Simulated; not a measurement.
# PMn, BLYP +U: a self-consistent calculation at fixed positions

Program: an electronic-structure code (development build), plane waves with its own PAW datasets. The cell is a crystal's, with a point defect. It was generated, and needn't be a real material.

## Input

Lengths are in Å, energies in eV and positions fractional. Keys for the starting density, mixing and convergence are left out.

```yaml
crystal:
  lattice:
    - [-0.01177, 2.523577, 2.517718]
    - [2.48624, 0.002054, 2.503894]
    - [2.480407, 2.503921, 0.007887]
  atoms:
    - { symbol: P, position: [0.471497, 0.434681, 0.610885] }
    - { symbol: Mn, position: [0.992549, 0.972646, 0.025036] }
kpoints:
  mp_grid: { grid: [6, 6, 6], shift: [0.0, 0.0, 0.5] }
magnetization:
  spin_polarized: false
scf:
  occupations: { method: gaussian, width: 0.0586 }
  lower_state_search: "off"
hamiltonian:
  pseudopotentials: { kind: paw }
  xc: blyp
  hubbard:
    projectors: all-electron-ortho-atomic
    sites: [{ species: P, l: p, u_eff: 1.64 }]
basis:
  ecutwfc: 420
```

## Result

- Free energy: -4664.1017 eV per cell, -2332.0509 eV per atom (its zero depends on the PAW datasets)
- Energy extrapolated to zero smearing: -4664.0993 eV per cell
- Valence electrons: 20
- k-points at the start of the run: 108
- Spin: not polarised

Electrons near each atom are the smooth valence density's integral over a sphere (radii in Å: P 1.39, Mn 1.40). The spheres may overlap, only waves up to 11 Å⁻¹ are summed, and the values aren't ionic charges.

| Atom | Electrons |
|---|---|
| P 1 | 4.66 |
| Mn 2 | 14.50 |

Eigenvalues of the Hubbard occupation matrices (for one spin):

- P 1 3p: 0.62 0.63 0.63

Long-wave Fourier components of the smooth valence density, as the integral over the cell of the density times exp(-iG·r), in electrons:

| h k l | d, Å | Re | Im |
|---|---|---|---|
| 1 0 0 | 2.907 | 8.55 | 0.15 |
| 1 1 1 | 2.889 | 8.51 | 0.83 |
| 0 1 0 | 2.886 | 8.52 | 1.04 |
| 0 0 1 | 2.877 | 8.81 | -0.44 |
| 1 0 1 | 2.513 | 10.1 | -1.53 |
| 1 1 0 | 2.507 | 9.85 | 2.57 |
| 0 1 1 | 2.489 | 10.1 | -0.15 |
| 2 1 1 | 1.782 | 6.61 | 0.71 |
| 1 -1 0 | 1.775 | 6.56 | -0.83 |
| 1 0 -1 | 1.768 | 6.44 | 1.37 |
| 0 1 -1 | 1.767 | 6.21 | 2.16 |
| 1 2 1 | 1.764 | 6.38 | 1.52 |
| 1 1 2 | 1.762 | 6.52 | -0.66 |
| 2 0 1 | 1.520 | 5.48 | -0.49 |

This state isn't known to be the ground state. Spin polarisation was switched off, and a magnetic state may lie much lower.
